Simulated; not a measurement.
# CuO6TeBa2, a composed functional: a self-consistent calculation at fixed positions

Program: an electronic-structure code (development build), plane waves with its own PAW datasets. The cell is strained, with displaced atoms. It was generated, and needn't be a real material.

## Input

Lengths are in Å, energies in eV and positions fractional. Keys for the starting density, mixing and convergence are left out.

```yaml
crystal:
  lattice:
    - [0.213121, 5.771587, -0.030837]
    - [5.563821, 0.213121, -0.180932]
    - [3.028332, 3.016191, -4.566344]
  atoms:
    - { symbol: Cu, position: [0.017299, 0.001746, 0.977872] }
    - { symbol: O, position: [0.264305, 0.276202, 0.993366] }
    - { symbol: O, position: [0.253934, 0.759098, 0.005481] }
    - { symbol: O, position: [0.756152, 0.741409, 0.996979] }
    - { symbol: O, position: [0.759081, 0.252483, 0.98494] }
    - { symbol: Te, position: [0.502119, 0.505874, 0.976968] }
    - { symbol: O, position: [0.292608, 0.272205, 0.428114] }
    - { symbol: O, position: [0.744988, 0.715127, 0.558172] }
    - { symbol: Ba, position: [0.727625, 0.242969, 0.532382] }
    - { symbol: Ba, position: [0.27607, 0.732613, 0.49298] }
kpoints:
  mp_grid: { grid: [2, 2, 3], shift: [0, 0, 0] }
magnetization:
  spin_polarized: false
scf:
  occupations: { method: fermi_dirac, width: 0.0161 }
hamiltonian:
  pseudopotentials: { kind: paw }
  xc:
    exchange: pbe
    correlation: pbe
    exx: { coeff: 0.316, omega: 0.164 }
basis:
  ecutwfc: 420
```

## Result

The hybrid ran on the mesh above. Its free energy and density were then corrected to a 4×4×4 mesh, by adding the change that a PBE run showed between the two meshes.

- Free energy: -28925.0853 eV per cell, -2892.5085 eV per atom (its zero depends on the PAW datasets)
- Valence electrons: 91
- k-points at the start of the run: 8
- Spin: not polarised

Electrons near each atom are the smooth valence density's integral over a sphere (radii in Å: Cu 1.40, O 0.95, Te 1.40, Ba 1.40). The spheres may overlap, only waves up to 11 Å⁻¹ are summed, and the values aren't ionic charges.

| Atom | Electrons |
|---|---|
| Cu 1 | 18.70 |
| O 2 | 5.78 |
| O 3 | 5.78 |
| O 4 | 5.64 |
| O 5 | 5.74 |
| Te 6 | 15.10 |
| O 7 | 5.69 |
| O 8 | 5.78 |
| Ba 9 | 7.35 |
| Ba 10 | 7.36 |

Long-wave Fourier components of the smooth valence density, as its integral over the cell times exp(-iG·r), in electrons:

| h k l | d, Å | Re | Im |
|---|---|---|---|
| 1 0 1 | 4.852 | 1.46 | -0.82 |
| 0 1 1 | 4.846 | 3.75 | 0.67 |
| 1 0 0 | 4.821 | 0.80 | -1.41 |
| 0 1 0 | 4.579 | 1.34 | 0.18 |
| 0 0 1 | 4.454 | 28.0 | 5.11 |
| 1 1 1 | 4.152 | 27.2 | 1.62 |
| 1 -1 0 | 3.853 | 26.9 | -2.09 |
| 1 1 2 | 3.120 | 22.5 | 4.18 |
| 1 -1 -1 | 2.972 | 21.1 | -2.90 |
| 1 1 0 | 2.960 | 21.4 | -0.68 |
| 2 0 1 | 2.880 | 20.1 | -1.05 |
| 1 -1 1 | 2.859 | 20.9 | 1.89 |
| 0 2 1 | 2.772 | 19.7 | 4.78 |
| 0 1 2 | 2.689 | 9.26 | 2.33 |

This state isn't known to be the ground state.
